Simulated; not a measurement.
# Sc2Hg2NaBeH3, PBE: a self-consistent calculation at fixed positions

Program: an electronic-structure code (development build), plane waves with its own PAW datasets. The cell is a stack of two films. It was generated, and needn't be a real material.

## Input

Lengths are in Å, energies in eV and positions fractional. Keys for the starting density, mixing and convergence are left out.

```yaml
crystal:
  lattice:
    - [3.201522, -0.031213, 0.032075]
    - [0.031213, -3.354036, -0.010567]
    - [0.105117, 0.034631, 10.798296]
  atoms:
    - { symbol: Sc, position: [0.983235, 0.283017, 0.076407] }
    - { symbol: Sc, position: [0.994876, 0.320414, 0.418312] }
    - { symbol: Hg, position: [0.475863, 0.741259, 0.250593] }
    - { symbol: Hg, position: [0.476888, 0.782755, 0.590001] }
    - { symbol: Na, position: [0.154096, 0.670109, 0.89765] }
    - { symbol: Be, position: [0.677041, 0.135603, 0.745523] }
    - { symbol: H, position: [0.188692, 0.150174, 0.752519] }
    - { symbol: H, position: [0.693271, 0.173791, 0.89208] }
    - { symbol: H, position: [0.69135, 0.657841, 0.754047] }
kpoints:
  mp_grid: { grid: [6, 5, 2], shift: [0.0, 0.5, 0.0] }
magnetization:
  spin_polarized: false
scf:
  occupations: { method: fermi_dirac }
  lower_state_search: "off"
hamiltonian:
  pseudopotentials: { kind: paw }
  xc: pbe
basis:
  ecutwfc: 420
```

## Result

- Free energy: -33523.2779 eV per cell, -3724.8087 eV per atom (its zero depends on the PAW datasets)
- Energy extrapolated to zero smearing: -33523.1853 eV per cell
- Valence electrons: 76
- k-points at the start of the run: 32
- Spin: not polarised

Electrons near each atom are the smooth valence density's integral over a sphere (radii in Å: Sc 1.40, Hg 1.40, Na 1.40, Be 1.31, H 0.66). The spheres may overlap, only waves up to 11 Å⁻¹ are summed, and the values aren't ionic charges.

| Atom | Electrons |
|---|---|
| Sc 1 | 9.60 |
| Sc 2 | 9.61 |
| Hg 3 | 18.81 |
| Hg 4 | 18.84 |
| Na 5 | 8.61 |
| Be 6 | 2.45 |
| H 7 | 0.71 |
| H 8 | 0.68 |
| H 9 | 0.70 |

Long-wave Fourier components of the smooth valence density, as its integral over the cell times exp(-iG·r), in electrons:

| h k l | d, Å | Re | Im |
|---|---|---|---|
| 0 0 1 | 10.796 | -8.42 | -9.29 |
| 0 0 2 | 5.398 | -0.78 | -6.52 |
| 0 0 3 | 3.599 | -0.32 | 18.8 |
| 0 1 0 | 3.353 | -4.80 | 18.9 |
| 0 1 -1 | 3.209 | -1.01 | -10.1 |
| 1 0 0 | 3.201 | -9.54 | -7.29 |
| 0 1 1 | 3.197 | -5.71 | -4.12 |
| 1 0 1 | 3.085 | 15.4 | -0.22 |
| 1 0 -1 | 3.052 | 11.7 | -3.48 |
| 0 1 -2 | 2.857 | -6.94 | -5.11 |
| 0 1 2 | 2.840 | 3.87 | -17.3 |
| 1 0 2 | 2.777 | 17.3 | 13.6 |
| 1 0 -2 | 2.729 | 10.6 | -13.8 |
| 0 0 4 | 2.699 | -4.87 | -5.82 |

This state isn't known to be the ground state.
